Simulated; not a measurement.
# HfB2Co3, PBE with spin-orbit coupling: a self-consistent calculation at fixed positions

Program: an electronic-structure code (development build), plane waves with its own PAW datasets. The cell is a known structure type with other elements put in, at an estimated volume. It was generated, and needn't be a real material.

## Input

Lengths are in Å, energies in eV and positions fractional. Keys for the starting density, mixing and convergence are left out.

```yaml
crystal:
  lattice:
    - [4.817553, 0.0, 0.0]
    - [-2.408777, 4.172126, 0.0]
    - [0.0, 0.0, 2.968382]
  atoms:
    - { symbol: Hf, position: [0.0, 0.0, 0.0] }
    - { symbol: B, position: [0.3333, 0.6667, 0.0] }
    - { symbol: B, position: [0.6666, 0.3333, 0.0] }
    - { symbol: Co, position: [0.5, 0.0, 0.5] }
    - { symbol: Co, position: [0.5, 0.5, 0.5] }
    - { symbol: Co, position: [0.0, 0.5, 0.5] }
kpoints:
  mp_grid: { grid: [4, 4, 6], shift: [0.0, 0.0, 0.0] }
magnetization:
  noncollinear: true
  spin_orbit: true
scf:
  occupations: { method: gaussian, width: 0.0756 }
hamiltonian:
  pseudopotentials: { kind: paw_fr }
  xc: pbe
basis:
  ecutwfc: 420
```

## Result

- Free energy: -31434.4609 eV per cell, -5239.0768 eV per atom (its zero depends on the PAW datasets)
- Energy extrapolated to zero smearing: -31434.4570 eV per cell
- Valence electrons: 83
- k-points at the start of the run: 28
- Spin: spinor wavefunctions, with every site's spin moment under 0.01 μB

Electrons near each atom are the smooth valence density's integral over a sphere (radii in Å: Hf 1.40, B 1.15, Co 1.39). The spheres may overlap, only waves up to 11 Å⁻¹ are summed, and the values aren't ionic charges.

| Atom | Electrons |
|---|---|
| Hf 1 | 24.10 |
| B 2 | 3.28 |
| B 3 | 3.28 |
| Co 4 | 17.67 |
| Co 5 | 17.67 |
| Co 6 | 17.67 |

Long-wave Fourier components of the smooth valence density, as its integral over the cell times exp(-iG·r), in electrons:

| h k l | d, Å | Re | Im |
|---|---|---|---|
| 0 1 0 | 4.172 | 4.26 | 0.00 |
| 1 0 0 | 4.172 | 4.26 | 0.00 |
| 1 -1 0 | 4.172 | 4.26 | 0.00 |
| 0 0 1 | 2.968 | -17.7 | 0.00 |
| 0 1 1 | 2.419 | 24.9 | 0.00 |
| 0 1 -1 | 2.419 | 24.9 | 0.00 |
| 1 0 1 | 2.419 | 24.9 | 0.00 |
| 1 0 -1 | 2.419 | 24.9 | 0.00 |
| 1 -1 1 | 2.419 | 24.9 | 0.00 |
| 1 -1 -1 | 2.419 | 24.9 | 0.00 |
| 1 -2 0 | 2.409 | 5.35 | 0.00 |
| 1 1 0 | 2.409 | 5.35 | 0.00 |
| 2 -1 0 | 2.409 | 5.35 | 0.00 |
| 0 2 0 | 2.086 | 41.7 | 0.00 |

This state isn't known to be the ground state.
